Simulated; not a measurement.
# Eu4Ga4Ge4, a composed functional: a self-consistent calculation at fixed positions

Program: an electronic-structure code (development build), plane waves with its own PAW datasets. The cell is disordered. It was generated, and needn't be a real material.

## Input

Lengths are in Å, energies in eV and positions fractional. Keys for the starting density, mixing and convergence are left out.

```yaml
crystal:
  lattice:
    - [8.102835, -1.406749, 0.197137]
    - [-0.018121, 6.667439, -1.393811]
    - [0.229028, -0.574778, 5.86306]
  atoms:
    - { symbol: Eu, position: [0.381632, 0.539397, 0.446279] }
    - { symbol: Eu, position: [0.631476, 0.358129, 0.855014] }
    - { symbol: Eu, position: [0.925611, 0.2061, 0.381543] }
    - { symbol: Eu, position: [0.156425, 0.360756, 0.909297] }
    - { symbol: Ga, position: [0.275548, 0.055299, 0.256038] }
    - { symbol: Ga, position: [0.015035, 0.76384, 0.172304] }
    - { symbol: Ga, position: [0.732836, 0.920528, 0.691741] }
    - { symbol: Ga, position: [0.760352, 0.573863, 0.361082] }
    - { symbol: Ge, position: [0.441938, 0.72898, 0.014004] }
    - { symbol: Ge, position: [0.559259, 0.011402, 0.386716] }
    - { symbol: Ge, position: [0.02825, 0.889552, 0.793703] }
    - { symbol: Ge, position: [0.358353, 0.97356, 0.797402] }
kpoints:
  mp_grid: { grid: [3, 3, 3], shift: [0.5, 0.5, 0.0] }
magnetization:
  spin_polarized: false
scf:
  occupations: { method: fermi_dirac, width: 0.0128 }
  lower_state_search: "off"
hamiltonian:
  pseudopotentials: { kind: paw }
  xc:
    exchange: { pbe: { weight: 1.0, kappa: 0.637, mu: 0.1712 } }
    correlation: { pbe: { weight: 1.0, beta: 0.0397 } }
basis:
  ecutwfc: 420
```

## Result

- Free energy: -67045.5468 eV per cell, -5587.1289 eV per atom (its zero depends on the PAW datasets)
- Energy extrapolated to zero smearing: -67045.5166 eV per cell
- Valence electrons: 176
- k-points at the start of the run: 14
- Spin: not polarised

Electrons near each atom are the smooth valence density's integral over a sphere (radii in Å: Eu 1.40, Ga 1.40, Ge 1.40). The spheres may overlap, only waves up to 11 Å⁻¹ are summed, and the values aren't ionic charges.

| Atom | Electrons |
|---|---|
| Eu 1 | 14.78 |
| Eu 2 | 14.77 |
| Eu 3 | 14.78 |
| Eu 4 | 14.80 |
| Ga 5 | 12.01 |
| Ga 6 | 11.98 |
| Ga 7 | 11.98 |
| Ga 8 | 11.96 |
| Ge 9 | 12.93 |
| Ge 10 | 12.91 |
| Ge 11 | 12.78 |
| Ge 12 | 12.93 |

Long-wave Fourier components of the smooth valence density, as its integral over the cell times exp(-iG·r), in electrons:

| h k l | d, Å | Re | Im |
|---|---|---|---|
| 1 0 0 | 8.096 | -9.66 | -6.31 |
| 0 1 0 | 6.417 | 16.6 | 7.65 |
| 0 0 1 | 5.624 | 0.23 | -0.74 |
| 1 -1 0 | 5.471 | 1.91 | 0.14 |
| 0 1 -1 | 5.013 | -6.73 | -1.84 |
| 1 0 1 | 4.681 | 3.63 | -26.1 |
| 1 1 0 | 4.680 | 4.51 | -10.0 |
| 1 -1 1 | 4.579 | -4.68 | -9.72 |
| 1 0 -1 | 4.559 | 5.55 | -15.7 |
| 2 0 0 | 4.048 | 6.99 | 5.88 |
| 1 1 -1 | 4.003 | 16.1 | -10.3 |
| 0 1 1 | 3.727 | -2.27 | 14.8 |
| 2 -1 0 | 3.700 | 23.2 | -11.0 |
| 1 -1 -1 | 3.484 | 1.73 | -16.5 |

This state isn't known to be the ground state.
